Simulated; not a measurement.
# Ho3Si6Pt6, PBE: a self-consistent calculation at fixed positions

Program: an electronic-structure code (development build), plane waves with its own PAW datasets. The cell is a slab in vacuum. It was generated, and needn't be a real material.

## Input

Lengths are in Å, energies in eV and positions fractional. Keys for the starting density, mixing and convergence are left out.

```yaml
crystal:
  lattice:
    - [4.011466, 0.0, 0.0]
    - [0.069604, 3.904218, 0.0]
    - [0.0, 0.0, 30.51430233]
  atoms:
    - { symbol: Ho, position: [0.31767, 0.323358, 0.35569404] }
    - { symbol: Ho, position: [0.759247, 0.757887, 0.51470875] }
    - { symbol: Ho, position: [0.287181, 0.290286, 0.67581076] }
    - { symbol: Si, position: [0.796143, 0.752661, 0.40840464] }
    - { symbol: Si, position: [0.310171, 0.284089, 0.55766177] }
    - { symbol: Si, position: [0.763666, 0.702525, 0.7214421] }
    - { symbol: Si, position: [0.798116, 0.773632, 0.31965234] }
    - { symbol: Si, position: [0.29868, 0.284424, 0.48291444] }
    - { symbol: Si, position: [0.750799, 0.768329, 0.63838952] }
    - { symbol: Pt, position: [0.796964, 0.322644, 0.2785579] }
    - { symbol: Pt, position: [0.31254, 0.760519, 0.4421295] }
    - { symbol: Pt, position: [0.75795, 0.310606, 0.59993661] }
    - { symbol: Pt, position: [0.304011, 0.846285, 0.28178324] }
    - { symbol: Pt, position: [0.843973, 0.296643, 0.44300522] }
    - { symbol: Pt, position: [0.240985, 0.787156, 0.59822038] }
kpoints:
  mp_grid: { grid: [5, 5, 1], shift: [0.0, 0.5, 0.0] }
magnetization:
  spin_polarized: false
scf:
  occupations: { method: fermi_dirac }
  lower_state_search: "off"
hamiltonian:
  pseudopotentials: { kind: paw }
  xc: pbe
efield:
  axis: 3
  dipole_correction: true
basis:
  ecutwfc: 420
```

## Result

- Free energy: -112909.5667 eV per cell, -7527.3044 eV per atom (its zero depends on the PAW datasets)
- Energy extrapolated to zero smearing: -112908.5181 eV per cell
- Valence electrons: 195
- k-points at the start of the run: 13
- Spin: not polarised

Electrons near each atom are the smooth valence density's integral over a sphere (radii in Å: Ho 1.40, Si 1.40, Pt 1.40). The spheres may overlap, only waves up to 11 Å⁻¹ are summed, and the values aren't ionic charges.

| Atom | Electrons |
|---|---|
| Ho 1 | 19.05 |
| Ho 2 | 19.19 |
| Ho 3 | 19.03 |
| Si 4 | 4.81 |
| Si 5 | 4.38 |
| Si 6 | 2.97 |
| Si 7 | 4.33 |
| Si 8 | 4.58 |
| Si 9 | 4.47 |
| Pt 10 | 17.18 |
| Pt 11 | 17.75 |
| Pt 12 | 17.65 |
| Pt 13 | 17.16 |
| Pt 14 | 17.80 |
| Pt 15 | 17.57 |

Long-wave Fourier components of the smooth valence density, as its integral over the cell times exp(-iG·r), in electrons:

| h k l | d, Å | Re | Im |
|---|---|---|---|
| 0 0 1 | 30.514 | -128 | -20.6 |
| 0 0 2 | 15.257 | 9.48 | 2.20 |
| 0 0 3 | 10.171 | 34.9 | 23.4 |
| 0 0 4 | 7.629 | -2.73 | -6.92 |
| 0 0 5 | 6.103 | -16.2 | -33.1 |
| 0 0 6 | 5.086 | -10.1 | 40.1 |
| 0 0 7 | 4.359 | 29.4 | -12.0 |
| 1 0 0 | 4.011 | -6.30 | -11.3 |
| 1 0 1 | 3.977 | 2.46 | 2.80 |
| 1 0 -1 | 3.977 | 1.98 | -0.61 |
| 0 1 0 | 3.904 | -14.4 | -9.76 |
| 1 0 2 | 3.879 | 10.6 | 18.6 |
| 1 0 -2 | 3.879 | 1.25 | 23.7 |
| 0 1 1 | 3.873 | 9.79 | -1.86 |

This state isn't known to be the ground state.
